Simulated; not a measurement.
# Cl4Bi2Ag2S2, a composed functional: a self-consistent calculation at fixed positions

Program: an electronic-structure code (development build), plane waves with its own PAW datasets. The cell is strained, with displaced atoms. It was generated, and needn't be a real material.

## Input

Lengths are in Å, energies in eV and positions fractional. Keys for the starting density, mixing and convergence are left out.

```yaml
crystal:
  lattice:
    - [3.954943, -0.016776, -0.020366]
    - [2.006436, -6.886227, -0.023584]
    - [0.045255, -0.017248, -8.944909]
  atoms:
    - { symbol: Cl, position: [0.377327, 0.320351, 0.468717] }
    - { symbol: Cl, position: [0.716948, 0.677904, 0.93102] }
    - { symbol: Cl, position: [0.688638, 0.680299, 0.558559] }
    - { symbol: Cl, position: [0.369866, 0.291567, 0.072877] }
    - { symbol: Bi, position: [0.270426, 0.384784, 0.769916] }
    - { symbol: Bi, position: [0.70368, 0.525923, 0.251395] }
    - { symbol: Ag, position: [0.985802, 0.961113, 0.471371] }
    - { symbol: Ag, position: [0.995427, 0.978847, 0.004682] }
    - { symbol: S, position: [0.965666, 0.165178, 0.750922] }
    - { symbol: S, position: [0.003117, 0.848039, 0.225929] }
kpoints:
  mp_grid: { grid: [5, 3, 2], shift: [0.5, 0.0, 0.5] }
magnetization:
  spin_polarized: false
scf:
  occupations: { method: fermi_dirac, width: 0.0247 }
  lower_state_search: "off"
hamiltonian:
  pseudopotentials: { kind: paw }
  xc:
    exchange: { pbe: { weight: 1.0, kappa: 0.686, mu: 0.2504 } }
    correlation: { pbe: { weight: 1.0, beta: 0.0772 } }
total_charge: 1
basis:
  ecutwfc: 420
```

## Result

- Free energy: -46241.6142 eV per cell, -4624.1614 eV per atom (its zero depends on the PAW datasets)
- Energy extrapolated to zero smearing: -46241.6047 eV per cell
- Valence electrons: 107
- k-points at the start of the run: 15
- Spin: not polarised

Electrons near each atom are the smooth valence density's integral over a sphere (radii in Å: Cl 1.28, Bi 1.40, Ag 1.40, S 1.32). The spheres may overlap, only waves up to 11 Å⁻¹ are summed, and the values aren't ionic charges.

| Atom | Electrons |
|---|---|
| Cl 1 | 6.15 |
| Cl 2 | 6.12 |
| Cl 3 | 6.11 |
| Cl 4 | 6.16 |
| Bi 5 | 12.76 |
| Bi 6 | 12.39 |
| Ag 7 | 17.84 |
| Ag 8 | 18.01 |
| S 9 | 5.46 |
| S 10 | 5.38 |

Long-wave Fourier components of the smooth valence density, as its integral over the cell times exp(-iG·r), in electrons:

| h k l | d, Å | Re | Im |
|---|---|---|---|
| 0 0 1 | 8.944 | 1.98 | -2.81 |
| 0 1 0 | 6.878 | 7.86 | -0.44 |
| 0 1 1 | 5.462 | 11.9 | -3.89 |
| 0 1 -1 | 5.442 | -9.72 | -0.55 |
| 0 0 2 | 4.472 | 15.9 | 4.58 |
| 1 1 0 | 3.809 | 17.8 | 7.77 |
| 1 0 0 | 3.792 | 22.9 | 4.19 |
| 0 1 2 | 3.756 | 33.7 | 10.8 |
| 0 1 -2 | 3.743 | 35.4 | 7.72 |
| 1 1 1 | 3.518 | -6.38 | -10.7 |
| 1 0 1 | 3.502 | 13.6 | -2.32 |
| 1 1 -1 | 3.491 | 5.26 | 8.64 |
| 1 0 -1 | 3.481 | -10.1 | -1.26 |
| 0 2 0 | 3.439 | 20.8 | 15.1 |

This state isn't known to be the ground state.
